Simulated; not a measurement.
# LiZn7F16, r2SCAN: a self-consistent calculation at fixed positions

Program: an electronic-structure code (development build), plane waves with its own PAW datasets. The cell is a crystal's, with a point defect. It was generated, and needn't be a real material.

## Input

Lengths are in Å, energies in eV and positions fractional. Keys for the starting density, mixing and convergence are left out.

```yaml
crystal:
  lattice:
    - [4.72570302, 4.72570302, 0.0]
    - [-4.72570302, 4.72570302, 0.0]
    - [0.0, 0.0, 6.23792799]
  atoms:
    - { symbol: Li, position: [0.0, 0.0, 0.0] }
    - { symbol: Zn, position: [0.0, 0.0, 0.5] }
    - { symbol: Zn, position: [0.5, 0.5, 0.0] }
    - { symbol: Zn, position: [0.5, 0.5, 0.5] }
    - { symbol: Zn, position: [0.5, 0.0, 0.25] }
    - { symbol: Zn, position: [0.5, 0.0, 0.75] }
    - { symbol: Zn, position: [0.0, 0.5, 0.25] }
    - { symbol: Zn, position: [0.0, 0.5, 0.75] }
    - { symbol: F, position: [0.304, 0.0, 0.0], spin: 0.1667 }
    - { symbol: F, position: [0.304, 0.0, 0.5] }
    - { symbol: F, position: [0.804, 0.5, 0.0] }
    - { symbol: F, position: [0.804, 0.5, 0.5] }
    - { symbol: F, position: [0.696, 0.0, 0.0], spin: 0.1667 }
    - { symbol: F, position: [0.696, 0.0, 0.5] }
    - { symbol: F, position: [0.196, 0.5, 0.0] }
    - { symbol: F, position: [0.196, 0.5, 0.5] }
    - { symbol: F, position: [0.5, 0.696, 0.25] }
    - { symbol: F, position: [0.5, 0.696, 0.75] }
    - { symbol: F, position: [0.0, 0.196, 0.25], spin: 0.1667 }
    - { symbol: F, position: [0.0, 0.196, 0.75], spin: 0.1667 }
    - { symbol: F, position: [0.5, 0.304, 0.25] }
    - { symbol: F, position: [0.5, 0.304, 0.75] }
    - { symbol: F, position: [0.0, 0.804, 0.25], spin: 0.1667 }
    - { symbol: F, position: [0.0, 0.804, 0.75], spin: 0.1667 }
kpoints:
  mp_grid: { grid: [3, 3, 3], shift: [0.0, 0.0, 0.0] }
magnetization:
  spin_polarized: true
scf:
  occupations: { method: fermi_dirac }
hamiltonian:
  pseudopotentials: { kind: paw }
  xc: r2scan
basis:
  ecutwfc: 500
```

## Result

- Free energy: -36455.2028 eV per cell, -1518.9668 eV per atom (its zero depends on the PAW datasets)
- Energy extrapolated to zero smearing: -36455.0620 eV per cell
- Valence electrons: 199
- k-points at the start of the run: 8
- Spin: collinear, with every site's spin moment under 0.01 μB

Electrons near each atom are the smooth valence density's integral over a sphere (radii in Å: Li 1.40, Zn 1.40, F 0.96). The spheres may overlap, only waves up to 11 Å⁻¹ are summed, and the values aren't ionic charges.

| Atom | Electrons |
|---|---|
| Li 1 | 3.39 |
| Zn 2 | 11.49 |
| Zn 3 | 11.52 |
| Zn 4 | 11.54 |
| Zn 5 | 11.52 |
| Zn 6 | 11.52 |
| Zn 7 | 11.52 |
| Zn 8 | 11.52 |
| F 9 | 6.73 |
| F 10 | 6.76 |
| F 11 | 6.76 |
| F 12 | 6.77 |
| F 13 | 6.73 |
| F 14 | 6.76 |
| F 15 | 6.76 |
| F 16 | 6.77 |
| F 17 | 6.77 |
| F 18 | 6.77 |
| F 19 | 6.73 |
| F 20 | 6.73 |
| F 21 | 6.77 |
| F 22 | 6.77 |
| F 23 | 6.73 |
| F 24 | 6.73 |

Long-wave Fourier components of the smooth valence density, as its integral over the cell times exp(-iG·r), in electrons:

| h k l | d, Å | Re | Im |
|---|---|---|---|
| 0 1 0 | 6.683 | -8.14 | 0.00 |
| 1 0 0 | 6.683 | -8.16 | 0.00 |
| 0 0 1 | 6.238 | -8.03 | 0.00 |
| 1 1 0 | 4.726 | -7.65 | 0.00 |
| 1 -1 0 | 4.726 | -7.65 | 0.00 |
| 0 1 1 | 4.560 | -7.47 | 0.00 |
| 0 1 -1 | 4.560 | -7.47 | 0.00 |
| 1 0 1 | 4.560 | -7.61 | 0.00 |
| 1 0 -1 | 4.560 | -7.61 | 0.00 |
| 1 1 1 | 3.767 | -7.15 | 0.00 |
| 1 1 -1 | 3.767 | -7.15 | 0.00 |
| 1 -1 1 | 3.767 | -7.15 | 0.00 |
| 1 -1 -1 | 3.767 | -7.15 | 0.00 |
| 0 2 0 | 3.342 | 73.3 | 0.00 |

This state isn't known to be the ground state.
